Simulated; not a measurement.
# BiNaF6, r2SCAN: a self-consistent calculation at fixed positions

Program: an electronic-structure code (development build), plane waves with its own PAW datasets. The cell is strained, with displaced atoms. It was generated, and needn't be a real material.

## Input

Lengths are in Å, energies in eV and positions fractional. Keys for the starting density, mixing and convergence are left out.

```yaml
crystal:
  lattice:
    - [5.326281, -0.132471, -0.196902]
    - [-2.777864, 4.684604, 0.141145]
    - [-0.105488, -3.03335, 4.968582]
  atoms:
    - { symbol: Bi, position: [0.982199, 0.98953, 0.967513] }
    - { symbol: Na, position: [0.484066, 0.990352, 0.492896] }
    - { symbol: F, position: [0.405969, 0.226133, 0.206214] }
    - { symbol: F, position: [0.005393, 0.424615, 0.229321] }
    - { symbol: F, position: [0.831678, 0.799396, 0.194493] }
    - { symbol: F, position: [0.621399, 0.800882, 0.765709] }
    - { symbol: F, position: [0.951643, 0.586629, 0.767415] }
    - { symbol: F, position: [0.188988, 0.148787, 0.748057] }
kpoints:
  mp_grid: { grid: [4, 5, 4], shift: [0.5, 0.5, 0.5] }
magnetization:
  spin_polarized: false
scf:
  occupations: { method: gaussian, width: 0.0386 }
  lower_state_search: "off"
hamiltonian:
  pseudopotentials: { kind: paw }
  xc: r2scan
basis:
  ecutwfc: 500
```

## Result

- Free energy: -18756.8963 eV per cell, -2344.6120 eV per atom (its zero depends on the PAW datasets)
- Energy extrapolated to zero smearing: -18756.8963 eV per cell
- Valence electrons: 66
- k-points at the start of the run: 40
- Spin: not polarised

Electrons near each atom are the smooth valence density's integral over a sphere (radii in Å: Bi 1.40, Na 1.40, F 0.96). The spheres may overlap, only waves up to 11 Å⁻¹ are summed, and the values aren't ionic charges.

| Atom | Electrons |
|---|---|
| Bi 1 | 14.25 |
| Na 2 | 8.15 |
| F 3 | 6.73 |
| F 4 | 6.68 |
| F 5 | 6.75 |
| F 6 | 6.97 |
| F 7 | 6.79 |
| F 8 | 6.79 |

Long-wave Fourier components of the smooth valence density, as the integral over the cell of the density times exp(-iG·r), in electrons:

| h k l | d, Å | Re | Im |
|---|---|---|---|
| 0 0 1 | 4.986 | 9.23 | 2.39 |
| 1 -1 0 | 4.582 | 11.1 | -4.46 |
| 0 1 -1 | 4.389 | 9.83 | -3.75 |
| 1 0 0 | 4.254 | 10.8 | 2.48 |
| 1 0 -1 | 3.957 | 16.3 | 1.41 |
| 0 1 0 | 3.954 | 14.4 | 2.06 |
| 1 -1 1 | 3.858 | 15.3 | 3.09 |
| 1 -1 -1 | 3.036 | 18.6 | -4.12 |
| 0 1 -2 | 2.883 | 17.7 | -2.11 |
| 1 0 1 | 2.805 | 14.8 | 4.27 |
| 1 -2 1 | 2.720 | 0.29 | 1.88 |
| 2 -1 0 | 2.655 | 1.40 | -0.49 |
| 1 1 -1 | 2.607 | -1.13 | 3.45 |
| 1 0 -2 | 2.557 | -6.37 | -2.51 |

This state isn't known to be the ground state.
